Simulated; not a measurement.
# Y2Li2F8, PBE: a self-consistent calculation at fixed positions

Program: an electronic-structure code (development build), plane waves with its own PAW datasets. The cell is disordered. It was generated, and needn't be a real material.

## Input

Lengths are in Å, energies in eV and positions fractional. Keys for the starting density, mixing and convergence are left out.

```yaml
crystal:
  lattice:
    - [5.480493, -0.02907, 0.442118]
    - [-0.604815, 5.018406, 0.471787]
    - [-0.220254, 0.966894, 6.269964]
  atoms:
    - { symbol: "Y", position: [0.571341, 0.413967, 0.969611] }
    - { symbol: "Y", position: [0.069675, 0.936968, 0.269202] }
    - { symbol: Li, position: [0.1112, 0.715395, 0.830458] }
    - { symbol: Li, position: [0.754006, 0.151956, 0.602179] }
    - { symbol: F, position: [0.54348, 0.022676, 0.343543] }
    - { symbol: F, position: [0.980911, 0.455283, 0.176023] }
    - { symbol: F, position: [0.161328, 0.144082, 0.618492] }
    - { symbol: F, position: [0.584343, 0.834228, 0.152203] }
    - { symbol: F, position: [0.69778, 0.528143, 0.343276] }
    - { symbol: F, position: [0.078668, 0.474138, 0.577445] }
    - { symbol: F, position: [0.399877, 0.347635, 0.400755] }
    - { symbol: F, position: [0.121107, 0.25835, 0.861247] }
kpoints:
  mp_grid: { grid: [4, 4, 3], shift: [0.0, 0.5, 0.5] }
magnetization:
  spin_polarized: false
scf:
  occupations: { method: fermi_dirac }
  lower_state_search: "off"
hamiltonian:
  pseudopotentials: { kind: paw }
  xc: pbe
basis:
  ecutwfc: 420
```

## Result

- Free energy: -14567.4620 eV per cell, -1213.9552 eV per atom (its zero depends on the PAW datasets)
- Energy extrapolated to zero smearing: -14567.3622 eV per cell
- Valence electrons: 84
- k-points at the start of the run: 24
- Spin: not polarised

Electrons near each atom are the smooth valence density's integral over a sphere (radii in Å: Y 1.40, Li 1.40, F 0.96). The spheres may overlap, only waves up to 11 Å⁻¹ are summed, and the values aren't ionic charges.

| Atom | Electrons |
|---|---|
| Y 1 | 8.54 |
| Y 2 | 8.47 |
| Li 3 | 2.60 |
| Li 4 | 2.57 |
| F 5 | 6.69 |
| F 6 | 6.66 |
| F 7 | 6.68 |
| F 8 | 6.65 |
| F 9 | 6.67 |
| F 10 | 6.68 |
| F 11 | 6.61 |
| F 12 | 6.67 |

Long-wave Fourier components of the smooth valence density, as the integral over the cell of the density times exp(-iG·r), in electrons:

| h k l | d, Å | Re | Im |
|---|---|---|---|
| 0 0 1 | 6.134 | -6.01 | -17.0 |
| 1 0 0 | 5.445 | 3.10 | -4.08 |
| 0 1 0 | 4.877 | -8.07 | -14.4 |
| 0 1 1 | 4.400 | 7.68 | 2.46 |
| 1 0 1 | 4.234 | 9.73 | 16.6 |
| 1 0 -1 | 3.928 | -14.1 | -5.45 |
| 1 -1 0 | 3.897 | 6.45 | -2.12 |
| 1 -1 -1 | 3.535 | 7.19 | -1.26 |
| 0 1 -1 | 3.419 | -12.5 | 6.98 |
| 1 1 0 | 3.417 | -12.8 | -7.25 |
| 1 1 1 | 3.319 | 4.32 | -2.56 |
| 1 -1 1 | 3.088 | -6.07 | 5.83 |
| 0 0 2 | 3.067 | -5.36 | 4.14 |
| 0 1 2 | 2.956 | -4.35 | -10.1 |

This state isn't known to be the ground state.
